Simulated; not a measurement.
# SbF6Na, r2SCAN with spin-orbit coupling: a self-consistent calculation at fixed positions

Program: an electronic-structure code (development build), plane waves with its own PAW datasets. The cell is strained, with displaced atoms. It was generated, and needn't be a real material.

## Input

Lengths are in Å, energies in eV and positions fractional. Keys for the starting density, mixing and convergence are left out.

```yaml
crystal:
  lattice:
    - [0.076585, 3.948138, 4.19754]
    - [4.156358, 0.059786, 4.214339]
    - [4.154889, 3.963468, 0.061255]
  atoms:
    - { symbol: Sb, position: [0.00283, 0.004314, 0.000293] }
    - { symbol: F, position: [0.767728, 0.221457, 0.257986] }
    - { symbol: F, position: [0.18959, 0.793831, 0.215454] }
    - { symbol: F, position: [0.160686, 0.76338, 0.846954] }
    - { symbol: F, position: [0.742397, 0.205771, 0.817423] }
    - { symbol: F, position: [0.173373, 0.231954, 0.786012] }
    - { symbol: F, position: [0.782889, 0.801712, 0.217716] }
    - { symbol: Na, position: [0.49065, 0.526107, 0.510774] }
kpoints:
  mp_grid: { grid: [4, 4, 4], shift: [0.0, 0.5, 0.0] }
magnetization:
  noncollinear: true
  spin_orbit: true
scf:
  occupations: { method: fermi_dirac }
hamiltonian:
  pseudopotentials: { kind: paw_fr }
  xc: r2scan
basis:
  ecutwfc: 500
```

## Result

- Free energy: -12834.0106 eV per cell, -1604.2513 eV per atom (its zero depends on the PAW datasets)
- Energy extrapolated to zero smearing: -12834.0106 eV per cell
- Valence electrons: 66
- k-points at the start of the run: 32
- Spin: spinor wavefunctions, with every site's spin moment under 0.01 μB

Electrons near each atom are the smooth valence density's integral over a sphere (radii in Å: Sb 1.40, F 0.96, Na 1.40). The spheres may overlap, only waves up to 11 Å⁻¹ are summed, and the values aren't ionic charges.

| Atom | Electrons |
|---|---|
| Sb 1 | 17.48 |
| F 2 | 6.78 |
| F 3 | 7.09 |
| F 4 | 6.99 |
| F 5 | 6.90 |
| F 6 | 6.95 |
| F 7 | 6.91 |
| Na 8 | 8.28 |

Long-wave Fourier components of the smooth valence density, as its integral over the cell times exp(-iG·r), in electrons:

| h k l | d, Å | Re | Im |
|---|---|---|---|
| 1 1 1 | 4.774 | 11.8 | 1.17 |
| 0 0 1 | 4.682 | 13.7 | -1.23 |
| 0 1 0 | 4.679 | 11.7 | 0.69 |
| 1 0 0 | 4.657 | 14.1 | 1.55 |
| 1 1 0 | 4.175 | 31.3 | 4.43 |
| 0 1 1 | 4.116 | 31.4 | -1.54 |
| 1 0 1 | 3.925 | 31.1 | -1.23 |
| 1 2 1 | 2.959 | 5.71 | -0.70 |
| 1 0 -1 | 2.904 | 8.57 | -2.03 |
| 2 1 1 | 2.875 | 7.47 | -4.08 |
| 1 1 2 | 2.867 | 6.74 | 1.85 |
| 0 1 -1 | 2.845 | 6.18 | 3.06 |
| 1 -1 0 | 2.815 | 6.09 | 0.33 |
| 2 2 1 | 2.525 | -6.56 | 0.66 |

This state isn't known to be the ground state.
